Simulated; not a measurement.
# O10La3Re2, PBE: a self-consistent calculation at fixed positions

Program: an electronic-structure code (development build), plane waves with its own PAW datasets. The cell matches entry 1530887 of the Crystallography Open Database, at 0.982 times its volume per atom.

## Input

Lengths are in Å, energies in eV and positions fractional. Keys for the starting density, mixing and convergence are left out.

```yaml
crystal:
  lattice:
    - [3.925949, 3.908558, 0.0]
    - [3.925949, -3.908558, 0.0]
    - [3.037366, 0.0, -6.385171]
  atoms:
    - { symbol: O, position: [0.6754, 0.6754, 0.5267] }
    - { symbol: O, position: [0.3246, 0.3246, 0.4733] }
    - { symbol: O, position: [0.9037, 0.9037, 0.7189] }
    - { symbol: O, position: [0.0963, 0.0963, 0.2811] }
    - { symbol: La, position: [0.25651, 0.74349, 0.5] }
    - { symbol: La, position: [0.74349, 0.25651, 0.5] }
    - { symbol: O, position: [0.4013, 0.8717, 0.7878] }
    - { symbol: O, position: [0.1283, 0.5987, 0.2122] }
    - { symbol: O, position: [0.5987, 0.1283, 0.2122] }
    - { symbol: O, position: [0.8717, 0.4013, 0.7878] }
    - { symbol: La, position: [0.0, 0.0, 0.0] }
    - { symbol: Re, position: [0.63546, 0.63546, 0.82572] }
    - { symbol: Re, position: [0.36454, 0.36454, 0.17428] }
    - { symbol: O, position: [0.6455, 0.6455, 0.0978] }
    - { symbol: O, position: [0.3545, 0.3545, 0.9022] }
kpoints:
  mp_grid: { grid: [4, 4, 3], shift: [0.0, 0.0, 0.0] }
magnetization:
  spin_polarized: false
scf:
  occupations: { method: fermi_dirac }
  lower_state_search: "off"
hamiltonian:
  pseudopotentials: { kind: paw }
  xc: pbe
basis:
  ecutwfc: 420
```

## Result

- Free energy: -46175.1631 eV per cell, -3078.3442 eV per atom (its zero depends on the PAW datasets)
- Energy extrapolated to zero smearing: -46175.1018 eV per cell
- Valence electrons: 123
- k-points at the start of the run: 17
- Spin: not polarised

Electrons near each atom are the smooth valence density's integral over a sphere (radii in Å: O 0.95, La 1.40, Re 1.40). The spheres may overlap, only waves up to 11 Å⁻¹ are summed, and the values aren't ionic charges.

| Atom | Electrons |
|---|---|
| O 1 | 5.73 |
| O 2 | 5.73 |
| O 3 | 5.81 |
| O 4 | 5.81 |
| La 5 | 8.22 |
| La 6 | 8.22 |
| O 7 | 5.75 |
| O 8 | 5.75 |
| O 9 | 5.75 |
| O 10 | 5.75 |
| La 11 | 8.19 |
| Re 12 | 14.90 |
| Re 13 | 14.90 |
| O 14 | 5.75 |
| O 15 | 5.75 |

Long-wave Fourier components of the smooth valence density, as its integral over the cell times exp(-iG·r), in electrons:

| h k l | d, Å | Re | Im |
|---|---|---|---|
| 0 0 1 | 6.385 | 4.31 | 0.00 |
| 0 1 0 | 5.252 | -12.7 | 0.00 |
| 1 0 0 | 5.252 | -12.7 | 0.00 |
| 0 1 1 | 4.891 | -21.3 | 0.00 |
| 1 0 1 | 4.891 | -21.3 | 0.00 |
| 1 -1 0 | 3.909 | 25.1 | 0.00 |
| 1 1 1 | 3.889 | 19.2 | 0.00 |
| 1 1 0 | 3.545 | 5.48 | 0.00 |
| 0 1 -1 | 3.541 | 13.8 | 0.00 |
| 1 0 -1 | 3.541 | 13.8 | 0.00 |
| 1 -1 1 | 3.334 | 14.3 | 0.00 |
| 1 -1 -1 | 3.334 | 14.3 | 0.00 |
| 0 1 2 | 3.221 | -0.86 | 0.00 |
| 1 0 2 | 3.221 | -0.86 | 0.00 |

This state isn't known to be the ground state.
